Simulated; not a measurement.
# Y2Ge2Rb2S8, a composed functional: a self-consistent calculation at fixed positions

Program: an electronic-structure code (development build), plane waves with its own PAW datasets. The cell is a known structure type with other elements put in, at an estimated volume. It was generated, and needn't be a real material.

## Input

Lengths are in Å, energies in eV and positions fractional. Keys for the starting density, mixing and convergence are left out.

```yaml
crystal:
  lattice:
    - [6.538028, 0.0, 0.0]
    - [0.0, 6.754674, 0.0]
    - [-2.716984, 0.0, 8.327381]
  atoms:
    - { symbol: "Y", position: [0.23042, 0.48217, 0.55148] }
    - { symbol: "Y", position: [0.76958, 0.98217, 0.44852] }
    - { symbol: Ge, position: [0.77893, 0.51702, 0.67611] }
    - { symbol: Ge, position: [0.22107, 0.01702, 0.32389] }
    - { symbol: Rb, position: [0.26569, 0.5009, 0.06317] }
    - { symbol: Rb, position: [0.73431, 0.0009, 0.93683] }
    - { symbol: S, position: [0.5771, 0.5186, 0.83662] }
    - { symbol: S, position: [0.4229, 0.0186, 0.16338] }
    - { symbol: S, position: [0.0282, 0.75584, 0.7201] }
    - { symbol: S, position: [0.9718, 0.25584, 0.2799] }
    - { symbol: S, position: [0.9861, 0.24658, 0.70269] }
    - { symbol: S, position: [0.0139, 0.74658, 0.29731] }
    - { symbol: S, position: [0.56673, 0.5804, 0.42636] }
    - { symbol: S, position: [0.43327, 0.0804, 0.57364] }
kpoints:
  mp_grid: { grid: [3, 3, 2], shift: [0.0, 0.0, 0.5] }
magnetization:
  spin_polarized: false
scf:
  occupations: { method: gaussian, width: 0.1412 }
  lower_state_search: "off"
hamiltonian:
  pseudopotentials: { kind: paw }
  xc: { exchange: r2scan, correlation: pbesol }
basis:
  ecutwfc: 500
```

## Result

- Free energy: -30209.2906 eV per cell, -2157.8065 eV per atom (its zero depends on the PAW datasets)
- Energy extrapolated to zero smearing: -30209.2906 eV per cell
- Valence electrons: 116
- k-points at the start of the run: 6
- Spin: not polarised

Electrons near each atom are the smooth valence density's integral over a sphere (radii in Å: Y 1.40, Ge 1.40, Rb 1.40, S 1.32). The spheres may overlap, only waves up to 11 Å⁻¹ are summed, and the values aren't ionic charges.

| Atom | Electrons |
|---|---|
| Y 1 | 8.66 |
| Y 2 | 8.66 |
| Ge 3 | 13.36 |
| Ge 4 | 13.36 |
| Rb 5 | 7.48 |
| Rb 6 | 7.48 |
| S 7 | 5.41 |
| S 8 | 5.41 |
| S 9 | 5.42 |
| S 10 | 5.42 |
| S 11 | 5.43 |
| S 12 | 5.43 |
| S 13 | 5.43 |
| S 14 | 5.43 |

Long-wave Fourier components of the smooth valence density, as its integral over the cell times exp(-iG·r), in electrons:

| h k l | d, Å | Re | Im |
|---|---|---|---|
| 0 0 1 | 8.327 | -24.7 | 0.00 |
| 1 0 0 | 6.216 | 6.99 | 0.00 |
| 1 0 -1 | 5.942 | 16.6 | 0.00 |
| 0 1 1 | 5.246 | -0.86 | -25.0 |
| 0 1 -1 | 5.246 | 0.86 | 25.0 |
| 1 1 0 | 4.574 | -3.90 | -2.64 |
| 1 -1 0 | 4.574 | 3.90 | -2.64 |
| 1 1 -1 | 4.462 | 4.79 | 8.82 |
| 1 -1 -1 | 4.462 | -4.79 | 8.82 |
| 1 0 1 | 4.373 | -26.5 | 0.00 |
| 0 0 2 | 4.164 | -7.14 | 0.00 |
| 1 0 -2 | 4.096 | -11.8 | 0.00 |
| 1 1 1 | 3.671 | 1.90 | 6.39 |
| 1 -1 1 | 3.671 | -1.90 | 6.39 |

This state isn't known to be the ground state.
